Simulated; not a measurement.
# Gd2H4, RPBE: a self-consistent calculation at fixed positions

Program: an electronic-structure code (development build), plane waves with its own PAW datasets. The cell is strained, with displaced atoms. It was generated, and needn't be a real material.

## Input

Lengths are in Å, energies in eV and positions fractional. Keys for the starting density, mixing and convergence are left out.

```yaml
crystal:
  lattice:
    - [-2.732841, 0.022247, 2.684191]
    - [2.726374, -0.01136, 2.677725]
    - [-0.033607, 5.413252, 0.010887]
  atoms:
    - { symbol: Gd, position: [0.997571, 0.98811, 0.974669], spin: 7, spin_axis: [-0.00621, 0.99998, 0.00201] }
    - { symbol: Gd, position: [0.48765, 0.493143, 0.488639], spin: -7, spin_axis: [-0.00621, 0.99998, 0.00201] }
    - { symbol: H, position: [0.027015, 0.495961, 0.256104] }
    - { symbol: H, position: [0.445518, 0.965234, 0.74315] }
    - { symbol: H, position: [0.050169, 0.562316, 0.74955] }
    - { symbol: H, position: [0.458839, 0.042557, 0.197823] }
kpoints:
  mp_grid: { grid: [5, 5, 4], shift: [0.5, 0.0, 0.5] }
magnetization:
  noncollinear: true
  spin_orbit: false
scf:
  occupations: { method: fermi_dirac }
hamiltonian:
  pseudopotentials: { kind: paw }
  xc: rpbe
basis:
  ecutwfc: 420
```

## Result

- Free energy: -18753.4919 eV per cell, -3125.5820 eV per atom (its zero depends on the PAW datasets)
- Energy extrapolated to zero smearing: -18753.4477 eV per cell
- Valence electrons: 40
- k-points at the start of the run: 50
- Spin: spinor wavefunctions
- Total spin moment of the cell: about (0.0, 0.0, 0.0) μB

Electrons near each atom are the smooth valence density's integral over a sphere (radii in Å: Gd 1.40, H 0.66). The spheres may overlap, only waves up to 11 Å⁻¹ are summed, and the values aren't ionic charges. The spin moments are the program's own, under a smooth weight round each atom that overlaps its neighbours', so an atom can show some of a neighbour's spin and they needn't add up to the total.

| Atom | Electrons | Spin moment (x, y, z), μB |
|---|---|---|
| Gd 1 | 15.72 | -0.04, 6.66, 0.01 |
| Gd 2 | 15.67 | 0.04, -6.65, -0.01 |
| H 3 | 0.67 | 0.00, -0.08, 0.00 |
| H 4 | 0.69 | 0.00, 0.07, 0.00 |
| H 5 | 0.70 | 0.00, 0.11, 0.00 |
| H 6 | 0.68 | 0.00, 0.09, 0.00 |

Long-wave Fourier components of the smooth valence density, as the integral over the cell of the density times exp(-iG·r), in electrons:

| h k l | d, Å | Re | Im |
|---|---|---|---|
| 0 0 1 | 5.413 | 0.08 | 1.33 |
| 1 0 0 | 3.830 | 0.08 | -1.75 |
| 0 1 0 | 3.821 | 0.01 | 0.67 |
| 1 0 1 | 3.143 | 21.2 | 3.38 |
| 0 1 -1 | 3.130 | 22.4 | -1.39 |
| 0 1 1 | 3.113 | 20.6 | 3.72 |
| 1 0 -1 | 3.110 | 20.8 | -1.47 |
| 1 -1 0 | 2.729 | 16.4 | -0.61 |
| 0 0 2 | 2.707 | 15.8 | 3.89 |
| 1 1 0 | 2.681 | 16.2 | 2.19 |
| 1 -1 1 | 2.449 | -0.18 | -0.25 |
| 1 -1 -1 | 2.425 | -0.27 | -1.47 |
| 1 1 1 | 2.406 | -0.25 | 0.68 |
| 1 1 -1 | 2.399 | -0.18 | -1.15 |

This state isn't known to be the ground state.
